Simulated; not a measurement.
# ScHgF3, r2SCAN0: a self-consistent calculation at fixed positions

Program: an electronic-structure code (development build), plane waves with its own PAW datasets. The cell is a known structure type with other elements put in, then strained and with its atoms displaced. It was generated, and needn't be a real material.

## Input

Lengths are in Å, energies in eV and positions fractional. Keys for the starting density, mixing and convergence are left out.

```yaml
crystal:
  lattice:
    - [3.889385, -0.007201, 0.019303]
    - [-0.007201, 3.867728, 0.009108]
    - [0.019303, 0.009108, 3.83568]
  atoms:
    - { symbol: Sc, position: [0.036115, 0.96419, 0.020576] }
    - { symbol: Hg, position: [0.458981, 0.425293, 0.559329] }
    - { symbol: F, position: [0.495539, 0.509944, 0.063812] }
    - { symbol: F, position: [0.957441, 0.527527, 0.490634] }
    - { symbol: F, position: [0.536896, 0.94542, 0.547601] }
kpoints:
  mp_grid: { grid: [3, 3, 3], shift: [0, 0, 0] }
magnetization:
  spin_polarized: false
scf:
  occupations: { method: fermi_dirac }
hamiltonian:
  pseudopotentials: { kind: paw }
  xc: r2scan0
basis:
  ecutwfc: 500
```

## Result

The hybrid ran on the mesh above. Its free energy and density were then corrected to a 5×5×5 mesh, by adding the change that an r2SCAN run showed between the two meshes.

- Free energy: -18385.5603 eV per cell, -3677.1121 eV per atom (its zero depends on the PAW datasets)
- Valence electrons: 52
- k-points at the start of the run: 14
- Spin: not polarised

Electrons near each atom are the smooth valence density's integral over a sphere (radii in Å: Sc 1.40, Hg 1.40, F 0.96). The spheres may overlap, only waves up to 11 Å⁻¹ are summed, and the values aren't ionic charges.

| Atom | Electrons |
|---|---|
| Sc 1 | 9.33 |
| Hg 2 | 19.82 |
| F 3 | 6.95 |
| F 4 | 6.91 |
| F 5 | 6.95 |

Long-wave Fourier components of the smooth valence density, as its integral over the cell times exp(-iG·r), in electrons:

| h k l | d, Å | Re | Im |
|---|---|---|---|
| 1 0 0 | 3.889 | -13.0 | -2.76 |
| 0 1 0 | 3.868 | -12.3 | -1.62 |
| 0 0 1 | 3.836 | -12.7 | 3.54 |
| 1 -1 0 | 2.748 | 12.8 | -3.96 |
| 1 0 1 | 2.745 | 11.7 | -5.79 |
| 1 1 0 | 2.737 | 9.34 | 6.47 |
| 0 1 1 | 2.730 | 12.6 | 3.19 |
| 1 0 -1 | 2.717 | 10.5 | 3.38 |
| 0 1 -1 | 2.717 | 8.92 | 4.60 |
| 1 1 1 | 2.239 | 8.90 | -5.91 |
| 1 -1 1 | 2.237 | 7.22 | -0.07 |
| 1 -1 -1 | 2.230 | 7.81 | -0.44 |
| 1 1 -1 | 2.217 | 13.3 | -4.05 |
| 2 0 0 | 1.945 | 21.1 | 2.40 |

This state isn't known to be the ground state.
